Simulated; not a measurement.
# Br24Ru8, r2SCAN: a self-consistent calculation at fixed positions

Program: an electronic-structure code (development build), plane waves with its own PAW datasets. The cell is a slab in vacuum. It was generated, and needn't be a real material.

## Input

Lengths are in Å, energies in eV and positions fractional. Keys for the starting density, mixing and convergence are left out.

```yaml
crystal:
  lattice:
    - [6.62254, 0.0, 0.0]
    - [2.235993, -11.20879, 0.0]
    - [0.0, 0.0, 27.9429823]
  atoms:
    - { symbol: Br, position: [0.487601, 0.046309, 0.31876904] }
    - { symbol: Br, position: [0.952444, 0.917009, 0.52357284] }
    - { symbol: Br, position: [0.271445, 0.967728, 0.43013132] }
    - { symbol: Br, position: [0.72551, 0.843978, 0.63118455] }
    - { symbol: Br, position: [0.167498, 0.313582, 0.46426895] }
    - { symbol: Br, position: [0.620375, 0.166506, 0.67598813] }
    - { symbol: Br, position: [0.397132, 0.386522, 0.3509895] }
    - { symbol: Br, position: [0.859189, 0.237603, 0.56475451] }
    - { symbol: Br, position: [0.794489, 0.851435, 0.41291057] }
    - { symbol: Br, position: [0.223791, 0.702063, 0.62015802] }
    - { symbol: Br, position: [0.056677, 0.915939, 0.30419087] }
    - { symbol: Br, position: [0.499319, 0.765883, 0.5056123] }
    - { symbol: Br, position: [0.619557, 0.448939, 0.47155931] }
    - { symbol: Br, position: [0.051174, 0.319377, 0.67392367] }
    - { symbol: Br, position: [0.905921, 0.516108, 0.37474559] }
    - { symbol: Br, position: [0.359805, 0.371698, 0.58621591] }
    - { symbol: Ru, position: [0.586645, 0.955957, 0.47556888] }
    - { symbol: Ru, position: [0.039075, 0.828518, 0.68577971] }
    - { symbol: Ru, position: [0.074927, 0.402013, 0.30671579] }
    - { symbol: Ru, position: [0.504569, 0.265188, 0.51426627] }
    - { symbol: Ru, position: [0.16552, 0.806843, 0.46029832] }
    - { symbol: Ru, position: [0.610653, 0.661307, 0.66632436] }
    - { symbol: Ru, position: [0.262245, 0.497898, 0.43349929] }
    - { symbol: Ru, position: [0.684651, 0.364096, 0.63696232] }
    - { symbol: Br, position: [0.985833, 0.224552, 0.33892608] }
    - { symbol: Br, position: [0.433358, 0.081037, 0.54364354] }
    - { symbol: Br, position: [0.668799, 0.142947, 0.45317301] }
    - { symbol: Br, position: [0.112493, 0.006417, 0.65928455] }
    - { symbol: Br, position: [0.32993, 0.67714, 0.3948857] }
    - { symbol: Br, position: [0.761828, 0.534735, 0.59611922] }
    - { symbol: Br, position: [0.07478, 0.623842, 0.48587001] }
    - { symbol: Br, position: [0.545209, 0.463617, 0.69580913] }
kpoints:
  mp_grid: { grid: [3, 2, 1], shift: [0.5, 0.5, 0.0] }
magnetization:
  spin_polarized: false
scf:
  occupations: { method: fermi_dirac }
  lower_state_search: "off"
hamiltonian:
  pseudopotentials: { kind: paw }
  xc: r2scan
efield:
  axis: 3
  dipole_correction: true
basis:
  ecutwfc: 500
```

## Result

- Free energy: -114151.9468 eV per cell, -3567.2483 eV per atom (its zero depends on the PAW datasets)
- Energy extrapolated to zero smearing: -114151.2881 eV per cell
- Valence electrons: 296
- k-points at the start of the run: 3
- Spin: not polarised

Electrons near each atom are the smooth valence density's integral over a sphere (radii in Å: Br 1.40, Ru 1.40). The spheres may overlap, only waves up to 11 Å⁻¹ are summed, and the values aren't ionic charges.

| Atom | Electrons |
|---|---|
| Br 1 | 5.82 |
| Br 2 | 6.12 |
| Br 3 | 6.30 |
| Br 4 | 6.06 |
| Br 5 | 6.12 |
| Br 6 | 6.01 |
| Br 7 | 6.07 |
| Br 8 | 6.06 |
| Br 9 | 6.11 |
| Br 10 | 5.99 |
| Br 11 | 5.82 |
| Br 12 | 6.15 |
| Br 13 | 6.06 |
| Br 14 | 6.00 |
| Br 15 | 6.05 |
| Br 16 | 6.14 |
| Ru 17 | 15.22 |
| Ru 18 | 14.89 |
| Ru 19 | 14.87 |
| Ru 20 | 15.12 |
| Ru 21 | 15.32 |
| Ru 22 | 14.77 |
| Ru 23 | 15.16 |
| Ru 24 | 15.34 |
| Br 25 | 6.01 |
| Br 26 | 6.20 |
| Br 27 | 6.28 |
| Br 28 | 6.09 |
| Br 29 | 6.19 |
| Br 30 | 6.15 |
| Br 31 | 6.36 |
| Br 32 | 6.49 |

Long-wave Fourier components of the smooth valence density, as its integral over the cell times exp(-iG·r), in electrons:

| h k l | d, Å | Re | Im |
|---|---|---|---|
| 0 0 1 | 27.943 | -215 | 16.6 |
| 0 0 2 | 13.972 | 53.6 | -10.4 |
| 0 1 0 | 11.209 | -16.0 | -0.85 |
| 0 1 1 | 10.403 | -5.15 | -2.29 |
| 0 1 -1 | 10.403 | 19.0 | 0.66 |
| 0 0 3 | 9.314 | 37.5 | -20.3 |
| 0 1 2 | 8.743 | 13.5 | 5.29 |
| 0 1 -2 | 8.743 | 12.6 | 1.07 |
| 0 1 3 | 7.164 | -0.02 | -4.35 |
| 0 1 -3 | 7.164 | -57.6 | 0.18 |
| 0 0 4 | 6.986 | -8.92 | 53.5 |
| 1 0 0 | 6.495 | -10.7 | -7.31 |
| 1 0 1 | 6.326 | -14.8 | -9.91 |
| 1 0 -1 | 6.326 | 55.1 | 25.1 |

This state isn't known to be the ground state.
